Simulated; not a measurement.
# Fe4P2O10, PBE +U: a self-consistent calculation at fixed positions

Program: an electronic-structure code (development build), plane waves with its own PAW datasets. The cell is strained, with displaced atoms. It was generated, and needn't be a real material.

## Input

Lengths are in Å, energies in eV and positions fractional. Keys for the starting density, mixing and convergence are left out.

```yaml
crystal:
  lattice:
    - [0.139381, 5.271978, 0.016673]
    - [5.241353, 0.139381, 0.007707]
    - [2.681372, 2.686221, -6.124987]
  atoms:
    - { symbol: Fe, position: [0.493687, 0.530675, 0.973124] }
    - { symbol: Fe, position: [0.442433, 0.994426, 0.508255] }
    - { symbol: Fe, position: [0.013396, 0.507252, 0.995973] }
    - { symbol: Fe, position: [0.526976, 0.510406, 0.480783] }
    - { symbol: P, position: [0.883483, 0.095456, 0.740152] }
    - { symbol: P, position: [0.109365, 0.880287, 0.2552] }
    - { symbol: O, position: [0.279605, 0.798123, 0.398209] }
    - { symbol: O, position: [0.859149, 0.80846, 0.880872] }
    - { symbol: O, position: [0.835475, 0.840843, 0.378875] }
    - { symbol: O, position: [0.812354, 0.329837, 0.863681] }
    - { symbol: O, position: [0.712195, 0.182851, 0.610888] }
    - { symbol: O, position: [0.187377, 0.732942, 0.096732] }
    - { symbol: O, position: [0.149663, 0.179045, 0.639457] }
    - { symbol: O, position: [0.150376, 0.184542, 0.126116] }
    - { symbol: O, position: [0.596873, 0.371828, 0.255073] }
    - { symbol: O, position: [0.364505, 0.64831, 0.750636] }
kpoints:
  mp_grid: { grid: [4, 4, 3], shift: [0.5, 0.0, 0.5] }
magnetization:
  spin_polarized: true
scf:
  occupations: { method: fermi_dirac }
hamiltonian:
  pseudopotentials: { kind: paw }
  xc: pbe
  hubbard:
    projectors: all-electron-ortho-atomic
    sites:
      - { species: Fe, l: d, u_eff: 5.69 }
      - { species: O, l: p, u_eff: 3.71 }
basis:
  ecutwfc: 420
```

## Result

- Free energy: -25083.2729 eV per cell, -1567.7046 eV per atom (its zero depends on the PAW datasets)
- Energy extrapolated to zero smearing: -25083.2728 eV per cell
- Valence electrons: 134
- k-points at the start of the run: 24
- Spin: collinear
- Total spin moment of the cell: about 0.0 μB

Electrons near each atom are the smooth valence density's integral over a sphere (radii in Å: Fe 1.40, P 1.39, O 0.95). The spheres may overlap, only waves up to 11 Å⁻¹ are summed, and the values aren't ionic charges. The spin moments are the program's own, from other spheres that don't overlap.

| Atom | Electrons | Spin moment, μB |
|---|---|---|
| Fe 1 | 15.88 | 3.32 |
| Fe 2 | 15.83 | -3.94 |
| Fe 3 | 16.22 | 3.85 |
| Fe 4 | 15.65 | -3.39 |
| P 5 | 11.27 | 0.00 |
| P 6 | 11.14 | 0.00 |
| O 7 | 6.04 | -0.08 |
| O 8 | 6.18 | 0.06 |
| O 9 | 6.20 | -0.03 |
| O 10 | 5.85 | 0.08 |
| O 11 | 6.05 | -0.03 |
| O 12 | 6.03 | 0.06 |
| O 13 | 6.28 | -0.06 |
| O 14 | 6.09 | 0.07 |
| O 15 | 5.78 | -0.06 |
| O 16 | 5.90 | 0.00 |

Long-wave Fourier components of the smooth valence density, as its integral over the cell times exp(-iG·r), in electrons:

| h k l | d, Å | Re | Im |
|---|---|---|---|
| 0 0 1 | 6.137 | -0.65 | 3.35 |
| 1 0 0 | 4.851 | -15.1 | -4.92 |
| 1 0 1 | 4.829 | 22.7 | 0.06 |
| 0 1 0 | 4.821 | -19.3 | 5.85 |
| 0 1 1 | 4.811 | -24.6 | 1.83 |
| 1 1 1 | 3.816 | 0.52 | 5.32 |
| 1 -1 0 | 3.618 | 1.02 | -2.99 |
| 1 1 0 | 3.250 | 19.9 | -7.22 |
| 1 0 -1 | 3.241 | 33.3 | -1.15 |
| 1 1 2 | 3.231 | -14.9 | 1.28 |
| 0 1 -1 | 3.228 | -33.6 | 3.58 |
| 1 0 2 | 3.221 | -32.8 | -9.27 |
| 0 1 2 | 3.220 | -35.9 | -3.37 |
| 1 -1 -1 | 3.120 | 12.5 | 8.30 |

This state isn't known to be the ground state.
